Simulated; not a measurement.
# Br6Ir2, a composed functional: a self-consistent calculation at fixed positions

Program: an electronic-structure code (development build), plane waves with its own PAW datasets. The cell is strained, with displaced atoms. It was generated, and needn't be a real material.

## Input

Lengths are in Å, energies in eV and positions fractional. Keys for the starting density, mixing and convergence are left out.

```yaml
crystal:
  lattice:
    - [6.216039, -0.005418, -0.009477]
    - [3.112741, -5.409425, -0.003364]
    - [2.014634, -0.000245, -5.957466]
  atoms:
    - { symbol: Br, position: [0.429603, 0.625178, 0.212312] }
    - { symbol: Br, position: [0.938271, 0.629602, 0.785938] }
    - { symbol: Br, position: [0.586723, 0.363389, 0.749979] }
    - { symbol: Br, position: [0.046483, 0.347852, 0.26896] }
    - { symbol: Ir, position: [0.177946, 0.627999, 0.98286] }
    - { symbol: Ir, position: [0.803063, 0.351173, 0.004014] }
    - { symbol: Br, position: [0.22851, 0.994225, 0.769016] }
    - { symbol: Br, position: [0.739754, 0.02303, 0.217758] }
kpoints:
  mp_grid: { grid: [4, 4, 3], shift: [0.5, 0.0, 0.0] }
magnetization:
  spin_polarized: false
scf:
  occupations: { method: fermi_dirac }
  lower_state_search: "off"
hamiltonian:
  pseudopotentials: { kind: paw }
  xc: { exchange: { rpbe: 0.63, b88: 0.37 }, correlation: pbe }
basis:
  ecutwfc: 420
```

## Result

- Free energy: -40665.3531 eV per cell, -5083.1691 eV per atom (its zero depends on the PAW datasets)
- Energy extrapolated to zero smearing: -40665.3473 eV per cell
- Valence electrons: 76
- k-points at the start of the run: 24
- Spin: not polarised

Electrons near each atom are the smooth valence density's integral over a sphere (radii in Å: Br 1.40, Ir 1.40). The spheres may overlap, only waves up to 11 Å⁻¹ are summed, and the values aren't ionic charges.

| Atom | Electrons |
|---|---|
| Br 1 | 6.51 |
| Br 2 | 6.54 |
| Br 3 | 6.34 |
| Br 4 | 6.12 |
| Ir 5 | 16.25 |
| Ir 6 | 16.44 |
| Br 7 | 6.11 |
| Br 8 | 6.18 |

Long-wave Fourier components of the smooth valence density, as the integral over the cell of the density times exp(-iG·r), in electrons:

| h k l | d, Å | Re | Im |
|---|---|---|---|
| 0 0 1 | 5.954 | 32.8 | 1.28 |
| 0 1 0 | 5.407 | -21.4 | -2.47 |
| 1 1 0 | 5.173 | 14.9 | 0.46 |
| 1 0 0 | 5.165 | 11.6 | 1.58 |
| 1 1 1 | 4.602 | 12.6 | 2.64 |
| 1 0 1 | 4.598 | 12.9 | 2.50 |
| 0 1 -1 | 4.004 | -13.2 | 1.47 |
| 0 1 1 | 4.002 | -17.8 | -0.34 |
| 1 1 -1 | 3.452 | 11.0 | 1.50 |
| 1 0 -1 | 3.449 | 5.35 | -0.14 |
| 1 2 0 | 3.076 | -19.7 | -3.63 |
| 1 -1 0 | 3.071 | -20.2 | -0.02 |
| 2 1 1 | 3.058 | 16.7 | 4.48 |
| 0 0 2 | 2.977 | 3.81 | 1.82 |

This state isn't known to be the ground state.
